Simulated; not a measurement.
# Br6GeRb2, PBE: a self-consistent calculation at fixed positions

Program: an electronic-structure code (development build), plane waves with its own PAW datasets. The cell is a known structure type with other elements put in, then strained and with its atoms displaced. It was generated, and needn't be a real material.

## Input

Lengths are in Å, energies in eV and positions fractional. Keys for the starting density, mixing and convergence are left out.

```yaml
crystal:
  lattice:
    - [-0.1062, 5.014815, 5.189531]
    - [5.093669, -0.056434, 5.139765]
    - [5.100102, 4.971482, -0.062867]
  atoms:
    - { symbol: Br, position: [0.759012, 0.246899, 0.249262] }
    - { symbol: Br, position: [0.264026, 0.757587, 0.233998] }
    - { symbol: Br, position: [0.259236, 0.732565, 0.743856] }
    - { symbol: Br, position: [0.727715, 0.255616, 0.73796] }
    - { symbol: Br, position: [0.266191, 0.243059, 0.757204] }
    - { symbol: Br, position: [0.733221, 0.739756, 0.254724] }
    - { symbol: Ge, position: [0.498592, 0.492261, 0.512692] }
    - { symbol: Rb, position: [0.23211, 0.252677, 0.253218] }
    - { symbol: Rb, position: [0.725499, 0.796454, 0.732941] }
kpoints:
  mp_grid: { grid: [3, 3, 3], shift: [0.0, 0.0, 0.5] }
magnetization:
  spin_polarized: false
scf:
  occupations: { method: fermi_dirac, width: 0.0145 }
  lower_state_search: "off"
hamiltonian:
  pseudopotentials: { kind: paw }
  xc: pbe
basis:
  ecutwfc: 420
```

## Result

- Free energy: -27537.9120 eV per cell, -3059.7680 eV per atom (its zero depends on the PAW datasets)
- Energy extrapolated to zero smearing: -27537.9120 eV per cell
- Valence electrons: 74
- k-points at the start of the run: 14
- Spin: not polarised

Electrons near each atom are the smooth valence density's integral over a sphere (radii in Å: Br 1.40, Ge 1.40, Rb 1.40). The spheres may overlap, only waves up to 11 Å⁻¹ are summed, and the values aren't ionic charges.

| Atom | Electrons |
|---|---|
| Br 1 | 6.08 |
| Br 2 | 6.08 |
| Br 3 | 6.11 |
| Br 4 | 6.17 |
| Br 5 | 6.10 |
| Br 6 | 6.10 |
| Ge 7 | 13.01 |
| Rb 8 | 7.45 |
| Rb 9 | 7.45 |

Long-wave Fourier components of the smooth valence density, as its integral over the cell times exp(-iG·r), in electrons:

| h k l | d, Å | Re | Im |
|---|---|---|---|
| 1 0 0 | 5.989 | -15.1 | -0.16 |
| 0 0 1 | 5.920 | -13.1 | 0.83 |
| 0 1 0 | 5.915 | -10.9 | -0.91 |
| 1 1 1 | 5.827 | -16.2 | 0.04 |
| 1 1 0 | 5.195 | 9.13 | 0.29 |
| 0 1 1 | 5.148 | 9.17 | 0.84 |
| 1 0 1 | 5.021 | 9.27 | -5.03 |
| 1 0 -1 | 3.697 | 12.8 | 1.72 |
| 1 -1 0 | 3.630 | 12.4 | 2.50 |
| 1 2 1 | 3.618 | 12.7 | -2.09 |
| 0 1 -1 | 3.615 | 12.4 | -0.01 |
| 2 1 1 | 3.605 | 13.2 | 0.34 |
| 1 1 2 | 3.560 | 12.8 | -2.13 |
| 2 1 0 | 3.142 | -10.4 | -0.68 |

This state isn't known to be the ground state.
